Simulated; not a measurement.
# CsAu5, r2SCAN with spin-orbit coupling: a self-consistent calculation at fixed positions

Program: an electronic-structure code (development build), plane waves with its own PAW datasets. The cell is a known structure type with other elements put in, at an estimated volume. It was generated, and needn't be a real material.

## Input

Lengths are in Å, energies in eV and positions fractional. Keys for the starting density, mixing and convergence are left out.

```yaml
crystal:
  lattice:
    - [5.726134, 0.0, 0.0]
    - [-2.863067, 4.958979, 0.0]
    - [0.0, 0.0, 4.414351]
  atoms:
    - { symbol: Cs, position: [0.0, 0.0, 0.0] }
    - { symbol: Au, position: [0.3333, 0.6667, 0.0] }
    - { symbol: Au, position: [0.6666, 0.3333, 0.0] }
    - { symbol: Au, position: [0.5, 0.0, 0.5] }
    - { symbol: Au, position: [0.5, 0.5, 0.5] }
    - { symbol: Au, position: [0.0, 0.5, 0.5] }
kpoints:
  mp_grid: { grid: [4, 4, 4], shift: [0.0, 0.0, 0.0] }
magnetization:
  noncollinear: true
  spin_orbit: true
scf:
  occupations: { method: fermi_dirac }
hamiltonian:
  pseudopotentials: { kind: paw_fr }
  xc: r2scan
basis:
  ecutwfc: 500
```

## Result

- Free energy: -71366.5260 eV per cell, -11894.4210 eV per atom (its zero depends on the PAW datasets)
- Energy extrapolated to zero smearing: -71366.5055 eV per cell
- Valence electrons: 104
- k-points at the start of the run: 21
- Spin: spinor wavefunctions, with every site's spin moment under 0.01 μB

Electrons near each atom are the smooth valence density's integral over a sphere (radii in Å: Cs 1.40, Au 1.40). The spheres may overlap, only waves up to 11 Å⁻¹ are summed, and the values aren't ionic charges.

| Atom | Electrons |
|---|---|
| Cs 1 | 6.76 |
| Au 2 | 17.96 |
| Au 3 | 17.96 |
| Au 4 | 17.92 |
| Au 5 | 17.92 |
| Au 6 | 17.92 |

Long-wave Fourier components of the smooth valence density, as its integral over the cell times exp(-iG·r), in electrons:

| h k l | d, Å | Re | Im |
|---|---|---|---|
| 0 1 0 | 4.959 | -25.7 | 0.00 |
| 1 0 0 | 4.959 | -25.7 | 0.00 |
| 1 -1 0 | 4.959 | -25.7 | 0.00 |
| 0 0 1 | 4.414 | -9.70 | 0.00 |
| 0 1 1 | 3.297 | 3.54 | 0.00 |
| 0 1 -1 | 3.297 | 3.54 | 0.00 |
| 1 0 1 | 3.297 | 3.54 | 0.00 |
| 1 0 -1 | 3.297 | 3.54 | 0.00 |
| 1 -1 1 | 3.297 | 3.54 | 0.00 |
| 1 -1 -1 | 3.297 | 3.54 | 0.00 |
| 1 1 0 | 2.863 | 13.8 | 0.01 |
| 1 -2 0 | 2.863 | 13.8 | 0.01 |
| 2 -1 0 | 2.863 | 13.8 | 0.01 |
| 0 2 0 | 2.479 | 21.0 | 0.00 |

This state isn't known to be the ground state.
